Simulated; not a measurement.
# Cu2Ag2Se2, r2SCAN: a self-consistent calculation at fixed positions

Program: an electronic-structure code (development build), plane waves with its own PAW datasets. The cell is disordered. It was generated, and needn't be a real material.

## Input

Lengths are in Å, energies in eV and positions fractional. Keys for the starting density, mixing and convergence are left out.

```yaml
crystal:
  lattice:
    - [4.964222, -0.445677, 0.365765]
    - [0.725935, 5.033194, -0.302994]
    - [0.225521, 0.091648, 4.69226]
  atoms:
    - { symbol: Cu, position: [0.216142, 0.656841, 0.552486] }
    - { symbol: Cu, position: [0.748556, 0.577015, 0.339469] }
    - { symbol: Ag, position: [0.242561, 0.354388, 0.040558] }
    - { symbol: Ag, position: [0.560743, 0.861974, 0.911681] }
    - { symbol: Se, position: [0.530221, 0.123335, 0.427911] }
    - { symbol: Se, position: [0.769688, 0.340234, 0.823323] }
kpoints:
  mp_grid: { grid: [4, 4, 4], shift: [0.0, 0.0, 0.0] }
magnetization:
  spin_polarized: false
scf:
  occupations: { method: tetrahedron }
  lower_state_search: "off"
hamiltonian:
  pseudopotentials: { kind: paw }
  xc: r2scan
basis:
  ecutwfc: 500
```

## Result

- Free energy: -39424.5158 eV per cell, -6570.7526 eV per atom (its zero depends on the PAW datasets)
- Valence electrons: 108
- k-points at the start of the run: 36
- Spin: not polarised

Electrons near each atom are the smooth valence density's integral over a sphere (radii in Å: Cu 1.40, Ag 1.40, Se 1.40). The spheres may overlap, only waves up to 11 Å⁻¹ are summed, and the values aren't ionic charges.

| Atom | Electrons |
|---|---|
| Cu 1 | 18.16 |
| Cu 2 | 18.35 |
| Ag 3 | 18.04 |
| Ag 4 | 18.07 |
| Se 5 | 15.05 |
| Se 6 | 15.08 |

Long-wave Fourier components of the smooth valence density, as the integral over the cell of the density times exp(-iG·r), in electrons:

| h k l | d, Å | Re | Im |
|---|---|---|---|
| 0 1 0 | 5.084 | -21.6 | 0.54 |
| 1 0 0 | 4.955 | -22.4 | 6.34 |
| 0 0 1 | 4.662 | -2.23 | 1.63 |
| 1 1 0 | 3.647 | -18.1 | 0.99 |
| 1 0 1 | 3.621 | -0.13 | 0.81 |
| 0 1 -1 | 3.506 | 5.48 | -20.9 |
| 1 -1 0 | 3.457 | -21.4 | 2.59 |
| 0 1 1 | 3.370 | 3.28 | -8.26 |
| 1 0 -1 | 3.207 | -4.56 | -0.22 |
| 1 1 1 | 2.961 | -15.4 | 3.76 |
| 1 -1 1 | 2.938 | 3.53 | 3.54 |
| 1 1 -1 | 2.792 | -16.0 | -26.8 |
| 1 -1 -1 | 2.640 | 31.7 | 39.2 |
| 0 2 0 | 2.542 | -6.02 | -2.85 |

This state isn't known to be the ground state.
